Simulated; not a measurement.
# ScGe2, PBEsol: a self-consistent calculation at fixed positions

Program: an electronic-structure code (development build), plane waves with its own PAW datasets. The cell is a known structure type with other elements put in, at an estimated volume. It was generated, and needn't be a real material.

## Input

Lengths are in Å, energies in eV and positions fractional. Keys for the starting density, mixing and convergence are left out.

```yaml
crystal:
  lattice:
    - [1.893152, 3.279032, 0.0]
    - [-1.893152, 3.279032, 0.0]
    - [0.0, 0.0, 4.00355]
  atoms:
    - { symbol: Sc, position: [0.0, 0.0, 0.0] }
    - { symbol: Ge, position: [0.3333, 0.3334, 0.5] }
    - { symbol: Ge, position: [0.6666, 0.6667, 0.5] }
kpoints:
  mp_grid: { grid: [6, 6, 5], shift: [0.0, 0.0, 0.0] }
magnetization:
  spin_polarized: false
scf:
  occupations: { method: fermi_dirac, width: 0.0161 }
  lower_state_search: "off"
hamiltonian:
  pseudopotentials: { kind: paw }
  xc: pbesol
basis:
  ecutwfc: 420
```

## Result

- Free energy: -10618.0978 eV per cell, -3539.3659 eV per atom (its zero depends on the PAW datasets)
- Energy extrapolated to zero smearing: -10618.0974 eV per cell
- Valence electrons: 39
- k-points at the start of the run: 39
- Spin: not polarised

Electrons near each atom are the smooth valence density's integral over a sphere (radii in Å: Sc 1.40, Ge 1.40). The spheres may overlap, only waves up to 11 Å⁻¹ are summed, and the values aren't ionic charges.

| Atom | Electrons |
|---|---|
| Sc 1 | 9.61 |
| Ge 2 | 13.77 |
| Ge 3 | 13.77 |

Long-wave Fourier components of the smooth valence density, as its integral over the cell times exp(-iG·r), in electrons:

| h k l | d, Å | Re | Im |
|---|---|---|---|
| 0 0 1 | 4.004 | -14.5 | 0.00 |
| 1 0 0 | 3.279 | -3.40 | 0.00 |
| 0 1 0 | 3.279 | -3.40 | 0.00 |
| 1 1 0 | 3.279 | -3.40 | 0.00 |
| 0 1 1 | 2.537 | 14.1 | 0.00 |
| 0 1 -1 | 2.537 | 14.1 | 0.00 |
| 1 0 1 | 2.537 | 14.1 | 0.00 |
| 1 0 -1 | 2.537 | 14.1 | 0.00 |
| 1 1 1 | 2.537 | 14.1 | 0.00 |
| 1 1 -1 | 2.537 | 14.1 | 0.00 |
| 0 0 2 | 2.002 | 18.7 | 0.00 |
| 1 -1 0 | 1.893 | 17.7 | 0.01 |
| 2 1 0 | 1.893 | 17.7 | 0.00 |
| 1 2 0 | 1.893 | 17.7 | 0.00 |

This state isn't known to be the ground state.
